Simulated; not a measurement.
# Ag2O4Fe2, r2SCAN: a self-consistent calculation at fixed positions

Program: an electronic-structure code (development build), plane waves with its own PAW datasets. The cell is strained, with displaced atoms. It was generated, and needn't be a real material.

## Input

Lengths are in Å, energies in eV and positions fractional. Keys for the starting density, mixing and convergence are left out.

```yaml
crystal:
  lattice:
    - [4.632867, 2.674706, 0.008739]
    - [-1.543031, 2.672526, -0.026722]
    - [1.580441, 0.849524, 6.226614]
  atoms:
    - { symbol: Ag, position: [0.999698, 0.00109, 0.00317] }
    - { symbol: Ag, position: [0.502331, 0.50207, 0.003805] }
    - { symbol: O, position: [0.393271, 0.488469, 0.33459] }
    - { symbol: O, position: [0.885303, 0.989266, 0.326795] }
    - { symbol: O, position: [0.099614, 0.997061, 0.67052] }
    - { symbol: O, position: [0.621694, 0.512199, 0.665645] }
    - { symbol: Fe, position: [0.001129, 0.493022, 0.496737] }
    - { symbol: Fe, position: [0.500747, 0.001922, 0.501858] }
kpoints:
  mp_grid: { grid: [4, 6, 3], shift: [0.0, 0.5, 0.0] }
magnetization:
  spin_polarized: false
scf:
  occupations: { method: fermi_dirac, width: 0.012 }
  lower_state_search: "off"
hamiltonian:
  pseudopotentials: { kind: paw }
  xc: r2scan
basis:
  ecutwfc: 500
```

## Result

- Free energy: -26448.7791 eV per cell, -3306.0974 eV per atom (its zero depends on the PAW datasets)
- Energy extrapolated to zero smearing: -26448.7744 eV per cell
- Valence electrons: 94
- k-points at the start of the run: 36
- Spin: not polarised

Electrons near each atom are the smooth valence density's integral over a sphere (radii in Å: Ag 1.40, O 0.95, Fe 1.40). The spheres may overlap, only waves up to 11 Å⁻¹ are summed, and the values aren't ionic charges.

| Atom | Electrons |
|---|---|
| Ag 1 | 18.16 |
| Ag 2 | 18.10 |
| O 3 | 5.64 |
| O 4 | 5.65 |
| O 5 | 5.63 |
| O 6 | 5.63 |
| Fe 7 | 15.78 |
| Fe 8 | 15.74 |

Long-wave Fourier components of the smooth valence density, as the integral over the cell of the density times exp(-iG·r), in electrons:

| h k l | d, Å | Re | Im |
|---|---|---|---|
| 0 0 1 | 6.223 | -5.97 | -0.91 |
| 1 0 0 | 5.138 | 0.32 | 1.04 |
| 1 0 1 | 4.648 | -0.04 | 0.13 |
| 1 0 -1 | 3.511 | 0.28 | -0.18 |
| 0 0 2 | 3.111 | 39.4 | -1.02 |
| 0 1 0 | 3.086 | 0.02 | -0.15 |
| 1 0 2 | 3.067 | -0.09 | 0.05 |
| 0 1 -1 | 2.784 | 0.63 | 0.13 |
| 0 1 1 | 2.745 | -0.10 | 0.86 |
| 1 1 0 | 2.651 | 13.7 | -0.29 |
| 2 0 1 | 2.649 | 14.2 | -0.61 |
| 1 -1 0 | 2.640 | 14.7 | 0.28 |
| 1 -1 1 | 2.581 | 45.0 | -0.80 |
| 2 0 0 | 2.569 | 45.6 | -0.46 |

This state isn't known to be the ground state. Spin polarisation was switched off, and a magnetic state may lie much lower.
